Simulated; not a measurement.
# Cu4Ge4Ce4, PBE: a self-consistent calculation at fixed positions

Program: an electronic-structure code (development build), plane waves with its own PAW datasets. The cell matches entry 1528231 of the Crystallography Open Database, at 1.032 times its volume per atom.

## Input

Lengths are in Å, energies in eV and positions fractional. Keys for the starting density, mixing and convergence are left out.

```yaml
crystal:
  lattice:
    - [4.35723128, 0.0, 0.0]
    - [-2.17861564, 3.77347751, 0.0]
    - [0.0, 0.0, 16.03614741]
  atoms:
    - { symbol: Cu, position: [0.3333, 0.6667, 0.125], spin: 1.0 }
    - { symbol: Cu, position: [0.3333, 0.6667, 0.625], spin: 1.0 }
    - { symbol: Cu, position: [0.6666, 0.3333, 0.375], spin: 1.0 }
    - { symbol: Cu, position: [0.6666, 0.3333, 0.875], spin: 1.0 }
    - { symbol: Ge, position: [0.3333, 0.6667, 0.375], spin: 0.0 }
    - { symbol: Ge, position: [0.3333, 0.6667, 0.875], spin: 0.0 }
    - { symbol: Ge, position: [0.6666, 0.3333, 0.125], spin: 0.0 }
    - { symbol: Ge, position: [0.6666, 0.3333, 0.625], spin: 0.0 }
    - { symbol: Ce, position: [0.0, 0.0, 0.0], spin: 1.0 }
    - { symbol: Ce, position: [0.0, 0.0, 0.5], spin: 1.0 }
    - { symbol: Ce, position: [0.0, 0.0, 0.25], spin: 1.0 }
    - { symbol: Ce, position: [0.0, 0.0, 0.75], spin: 1.0 }
kpoints:
  mp_grid: { grid: [5, 5, 2], shift: [0.0, 0.0, 0.5] }
magnetization:
  spin_polarized: true
scf:
  occupations: { method: fermi_dirac }
  lower_state_search: "off"
hamiltonian:
  pseudopotentials: { kind: paw }
  xc: pbe
basis:
  ecutwfc: 420
```

## Result

- Free energy: -69990.1913 eV per cell, -5832.5159 eV per atom (its zero depends on the PAW datasets)
- Energy extrapolated to zero smearing: -69989.7655 eV per cell
- Valence electrons: 180
- k-points at the start of the run: 9
- Spin: collinear
- Total spin moment of the cell: about 3.5 μB

Electrons near each atom are the smooth valence density's integral over a sphere (radii in Å: Cu 1.40, Ge 1.40, Ce 1.40). The spheres may overlap, only waves up to 11 Å⁻¹ are summed, and the values aren't ionic charges. The spin moments are the program's own, from other spheres that don't overlap.

| Atom | Electrons | Spin moment, μB |
|---|---|---|
| Cu 1 | 18.59 | 0.00 |
| Cu 2 | 18.59 | 0.00 |
| Cu 3 | 18.59 | 0.00 |
| Cu 4 | 18.59 | 0.00 |
| Ge 5 | 13.08 | -0.02 |
| Ge 6 | 13.08 | -0.02 |
| Ge 7 | 13.08 | -0.02 |
| Ge 8 | 13.08 | -0.02 |
| Ce 9 | 9.29 | 0.79 |
| Ce 10 | 9.29 | 0.79 |
| Ce 11 | 9.29 | 0.79 |
| Ce 12 | 9.29 | 0.79 |

Long-wave Fourier components of the smooth valence density, as its integral over the cell times exp(-iG·r), in electrons:

| h k l | d, Å | Re | Im |
|---|---|---|---|
| 0 0 4 | 4.009 | -82.6 | 0.00 |
| 0 1 0 | 3.773 | -28.5 | 0.00 |
| 1 0 0 | 3.773 | -28.6 | -0.02 |
| 1 -1 0 | 3.773 | -28.6 | -0.02 |
| 0 1 2 | 3.414 | 17.1 | 0.00 |
| 0 1 -2 | 3.414 | -17.1 | 0.00 |
| 1 0 2 | 3.414 | -17.1 | -0.01 |
| 1 0 -2 | 3.414 | 17.1 | 0.01 |
| 1 -1 2 | 3.414 | 17.1 | 0.01 |
| 1 -1 -2 | 3.414 | -17.1 | -0.01 |
| 0 1 4 | 2.748 | 61.6 | 0.00 |
| 0 1 -4 | 2.748 | 61.6 | 0.00 |
| 1 0 4 | 2.748 | 61.6 | 0.01 |
| 1 0 -4 | 2.748 | 61.6 | 0.01 |

This state isn't known to be the ground state. An open f shell has many self-consistent states, and a run often ends in a higher one.
